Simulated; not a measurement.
# Mn2Cr4S8, LDA: a self-consistent calculation at fixed positions

Program: an electronic-structure code (development build), plane waves with its own PAW datasets. The cell matches entry 9012044 of the Crystallography Open Database, at 1.048 times its volume per atom.

## Input

Lengths are in Å, energies in eV and positions fractional. Keys for the starting density, mixing and convergence are left out.

```yaml
crystal:
  lattice:
    - [0.0, 5.13487186, 5.13487186]
    - [5.13487186, 0.0, 5.13487186]
    - [5.13487186, 5.13487186, 0.0]
  atoms:
    - { symbol: Mn, position: [0.0, 0.0, 0.0] }
    - { symbol: Mn, position: [0.25, 0.25, 0.25] }
    - { symbol: Cr, position: [0.625, 0.625, 0.625] }
    - { symbol: Cr, position: [0.125, 0.625, 0.625] }
    - { symbol: Cr, position: [0.625, 0.625, 0.125] }
    - { symbol: Cr, position: [0.625, 0.125, 0.625] }
    - { symbol: S, position: [0.3863, 0.3863, 0.3863] }
    - { symbol: S, position: [0.4089, 0.8637, 0.8637] }
    - { symbol: S, position: [0.3863, 0.3863, 0.8411] }
    - { symbol: S, position: [0.8637, 0.4089, 0.8637] }
    - { symbol: S, position: [0.8411, 0.3863, 0.3863] }
    - { symbol: S, position: [0.8637, 0.8637, 0.8637] }
    - { symbol: S, position: [0.3863, 0.8411, 0.3863] }
    - { symbol: S, position: [0.8637, 0.8637, 0.4089] }
kpoints:
  mp_grid: { grid: [3, 3, 3], shift: [0.0, 0.0, 0.0] }
magnetization:
  spin_polarized: false
scf:
  occupations: { method: gaussian, width: 0.251 }
  lower_state_search: "off"
hamiltonian:
  pseudopotentials: { kind: paw }
  xc: lda
basis:
  ecutwfc: 420
```

## Result

- Free energy: -27930.7098 eV per cell, -1995.0507 eV per atom (its zero depends on the PAW datasets)
- Energy extrapolated to zero smearing: -27930.1438 eV per cell
- Valence electrons: 134
- k-points at the start of the run: 4
- Spin: not polarised

Electrons near each atom are the smooth valence density's integral over a sphere (radii in Å: Mn 1.40, Cr 1.40, S 1.32). The spheres may overlap, only waves up to 11 Å⁻¹ are summed, and the values aren't ionic charges.

| Atom | Electrons |
|---|---|
| Mn 1 | 14.23 |
| Mn 2 | 14.23 |
| Cr 3 | 13.31 |
| Cr 4 | 13.31 |
| Cr 5 | 13.31 |
| Cr 6 | 13.31 |
| S 7 | 5.31 |
| S 8 | 5.31 |
| S 9 | 5.31 |
| S 10 | 5.31 |
| S 11 | 5.31 |
| S 12 | 5.31 |
| S 13 | 5.31 |
| S 14 | 5.31 |

Long-wave Fourier components of the smooth valence density, as its integral over the cell times exp(-iG·r), in electrons:

| h k l | d, Å | Re | Im |
|---|---|---|---|
| 0 0 1 | 5.929 | -7.00 | 7.00 |
| 0 1 0 | 5.929 | -7.00 | 7.00 |
| 1 0 0 | 5.929 | -7.00 | 7.00 |
| 1 1 1 | 5.929 | -7.00 | -7.00 |
| 0 1 -1 | 3.631 | 23.3 | 0.00 |
| 1 0 -1 | 3.631 | 23.3 | 0.00 |
| 1 1 2 | 3.631 | 23.3 | 0.00 |
| 1 2 1 | 3.631 | 23.3 | 0.00 |
| 1 -1 0 | 3.631 | 23.3 | 0.00 |
| 2 1 1 | 3.631 | 23.3 | 0.00 |
| 0 1 2 | 3.096 | 23.5 | 23.5 |
| 0 2 1 | 3.096 | 23.5 | 23.5 |
| 1 0 2 | 3.096 | 23.5 | 23.5 |
| 1 1 -1 | 3.096 | 23.5 | -23.5 |

This state isn't known to be the ground state.
